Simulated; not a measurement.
# O12Ni4Si4, PBE +U: a self-consistent calculation at fixed positions

Program: an electronic-structure code (development build), plane waves with its own PAW datasets. The cell is a known structure type with other elements put in, at an estimated volume. It was generated, and needn't be a real material.

## Input

Lengths are in Å, energies in eV and positions fractional. Keys for the starting density, mixing and convergence are left out.

```yaml
crystal:
  lattice:
    - [0.0, 8.26761081, 0.0]
    - [-4.77331174, 5.51173725, 4.99638767]
    - [0.0, 5.51173725, 4.99638767]
  atoms:
    - { symbol: O, position: [0.34985, 0.15015, 0.59985] }
    - { symbol: O, position: [0.84985, 0.65015, 0.09985] }
    - { symbol: O, position: [0.0, 0.1997, 0.5503] }
    - { symbol: O, position: [0.5, 0.6997, 0.0503] }
    - { symbol: O, position: [0.15015, 0.65015, 0.09985] }
    - { symbol: O, position: [0.65015, 0.15015, 0.59985] }
    - { symbol: O, position: [0.15015, 0.34985, 0.90015] }
    - { symbol: O, position: [0.65015, 0.84985, 0.40015] }
    - { symbol: O, position: [0.0, 0.8003, 0.4497] }
    - { symbol: O, position: [0.5, 0.3003, 0.9497] }
    - { symbol: O, position: [0.34985, 0.84985, 0.40015] }
    - { symbol: O, position: [0.84985, 0.34985, 0.90015] }
    - { symbol: Ni, position: [0.0, 0.0, 0.0] }
    - { symbol: Ni, position: [0.5, 0.5, 0.5] }
    - { symbol: Ni, position: [0.0, 0.0, 0.5] }
    - { symbol: Ni, position: [0.5, 0.5, 0.0] }
    - { symbol: Si, position: [0.0, 0.5, 0.25] }
    - { symbol: Si, position: [0.5, 0.0, 0.75] }
    - { symbol: Si, position: [0.0, 0.5, 0.75] }
    - { symbol: Si, position: [0.5, 0.0, 0.25] }
kpoints:
  mp_grid: { grid: [3, 4, 5], shift: [0.0, 0.0, 0.0] }
magnetization:
  spin_polarized: true
scf:
  occupations: { method: methfessel_paxton, width: 0.1073 }
hamiltonian:
  pseudopotentials: { kind: paw }
  xc: pbe
  hubbard:
    projectors: all-electron-ortho-atomic
    sites: [{ species: Ni, l: d, u_eff: 2.77 }]
basis:
  ecutwfc: 420
```

## Result

- Free energy: -32702.9358 eV per cell, -1635.1468 eV per atom (its zero depends on the PAW datasets)
- Energy extrapolated to zero smearing: -32702.9358 eV per cell
- Valence electrons: 160
- k-points at the start of the run: 31
- Spin: collinear
- Total spin moment of the cell: about 0.0 μB

Electrons near each atom are the smooth valence density's integral over a sphere (radii in Å: O 0.95, Ni 1.38, Si 1.40). The spheres may overlap, only waves up to 11 Å⁻¹ are summed, and the values aren't ionic charges. The spin moments are the program's own, from other spheres that don't overlap.

| Atom | Electrons | Spin moment, μB |
|---|---|---|
| O 1 | 5.99 | 0.00 |
| O 2 | 5.99 | 0.00 |
| O 3 | 5.99 | 0.00 |
| O 4 | 5.99 | 0.00 |
| O 5 | 5.99 | 0.00 |
| O 6 | 5.99 | 0.00 |
| O 7 | 5.99 | 0.00 |
| O 8 | 5.99 | 0.00 |
| O 9 | 5.99 | 0.00 |
| O 10 | 5.99 | 0.00 |
| O 11 | 5.99 | 0.00 |
| O 12 | 5.99 | 0.00 |
| Ni 13 | 17.50 | -1.67 |
| Ni 14 | 17.50 | -1.67 |
| Ni 15 | 17.50 | 1.67 |
| Ni 16 | 17.50 | 1.67 |
| Si 17 | 9.21 | 0.00 |
| Si 18 | 9.21 | 0.00 |
| Si 19 | 9.21 | 0.00 |
| Si 20 | 9.21 | 0.00 |

Long-wave Fourier components of the smooth valence density, as its integral over the cell times exp(-iG·r), in electrons:

| h k l | d, Å | Re | Im |
|---|---|---|---|
| 1 1 0 | 3.620 | 44.5 | 0.00 |
| 1 -1 0 | 3.620 | 44.5 | 0.00 |
| 2 2 2 | 3.620 | 44.5 | 0.00 |
| 2 0 0 | 2.776 | 61.6 | 0.00 |
| 1 1 2 | 2.776 | 61.6 | 0.00 |
| 1 3 2 | 2.776 | 61.6 | 0.00 |
| 0 2 2 | 2.498 | -1.54 | 0.00 |
| 0 2 0 | 2.387 | 27.1 | 0.00 |
| 3 1 2 | 2.387 | 27.1 | 0.00 |
| 3 3 2 | 2.387 | 27.1 | 0.00 |
| 0 1 -1 | 2.154 | -33.7 | 0.00 |
| 0 3 1 | 2.154 | 33.7 | 0.00 |
| 3 0 1 | 2.154 | -33.7 | 0.00 |
| 3 2 1 | 2.154 | 33.7 | 0.00 |

This state isn't known to be the ground state.
